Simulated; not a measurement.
# K2H2Au4, a composed functional: a self-consistent calculation at fixed positions

Program: an electronic-structure code (development build), plane waves with its own PAW datasets. The cell is a known structure type with other elements put in, at an estimated volume. It was generated, and needn't be a real material.

## Input

Lengths are in Å, energies in eV and positions fractional. Keys for the starting density, mixing and convergence are left out.

```yaml
crystal:
  lattice:
    - [-3.020619, 3.020619, 3.627939]
    - [3.020619, -3.020619, 3.627939]
    - [3.020619, 3.020619, -3.627939]
  atoms:
    - { symbol: K, position: [0.25, 0.25, 0.0] }
    - { symbol: K, position: [0.75, 0.75, 0.0] }
    - { symbol: H, position: [0.5, 0.0, 0.5] }
    - { symbol: H, position: [0.0, 0.5, 0.5] }
    - { symbol: Au, position: [0.6408, 0.1408, 0.7816] }
    - { symbol: Au, position: [0.1408, 0.3592, 0.5] }
    - { symbol: Au, position: [0.3592, 0.8592, 0.2184] }
    - { symbol: Au, position: [0.8592, 0.6408, 0.5] }
kpoints:
  mp_grid: { grid: [2, 2, 3], shift: [0, 0, 0] }
magnetization:
  spin_polarized: false
scf:
  occupations: { method: fermi_dirac }
hamiltonian:
  pseudopotentials: { kind: paw }
  xc: { exchange: pbe, correlation: pbe, exx: { coeff: 0.294 } }
basis:
  ecutwfc: 420
```

## Result

The hybrid ran on the mesh above. Its free energy and density were then corrected to a 4×4×4 mesh, by adding the change that a PBE run showed between the two meshes.

- Free energy: -55689.8971 eV per cell, -6961.2371 eV per atom (its zero depends on the PAW datasets)
- Valence electrons: 96
- k-points at the start of the run: 6
- Spin: not polarised

Electrons near each atom are the smooth valence density's integral over a sphere (radii in Å: K 1.40, H 0.66, Au 1.40). The spheres may overlap, only waves up to 11 Å⁻¹ are summed, and the values aren't ionic charges.

| Atom | Electrons |
|---|---|
| K 1 | 8.08 |
| K 2 | 8.08 |
| H 3 | 2.04 |
| H 4 | 2.04 |
| Au 5 | 18.46 |
| Au 6 | 18.45 |
| Au 7 | 18.46 |
| Au 8 | 18.45 |

Long-wave Fourier components of the smooth valence density, as its integral over the cell times exp(-iG·r), in electrons:

| h k l | d, Å | Re | Im |
|---|---|---|---|
| 0 1 0 | 4.643 | 0.02 | 0.00 |
| 0 1 -1 | 4.643 | -0.03 | 0.00 |
| 1 0 0 | 4.643 | -0.02 | 0.00 |
| 1 0 -1 | 4.643 | 0.03 | 0.00 |
| 0 0 1 | 4.272 | -12.3 | 0.00 |
| 1 -1 0 | 4.272 | -12.3 | 0.00 |
| 1 1 -1 | 3.628 | 44.0 | 0.00 |
| 1 -1 1 | 3.021 | 2.27 | 0.00 |
| 1 -1 -1 | 3.021 | 2.27 | 0.00 |
| 0 2 -1 | 2.765 | -28.0 | 0.00 |
| 1 1 0 | 2.765 | -28.0 | 0.00 |
| 1 1 -2 | 2.765 | -28.0 | 0.00 |
| 2 0 -1 | 2.765 | -28.0 | 0.00 |
| 0 1 1 | 2.532 | 30.0 | 0.00 |

This state isn't known to be the ground state.
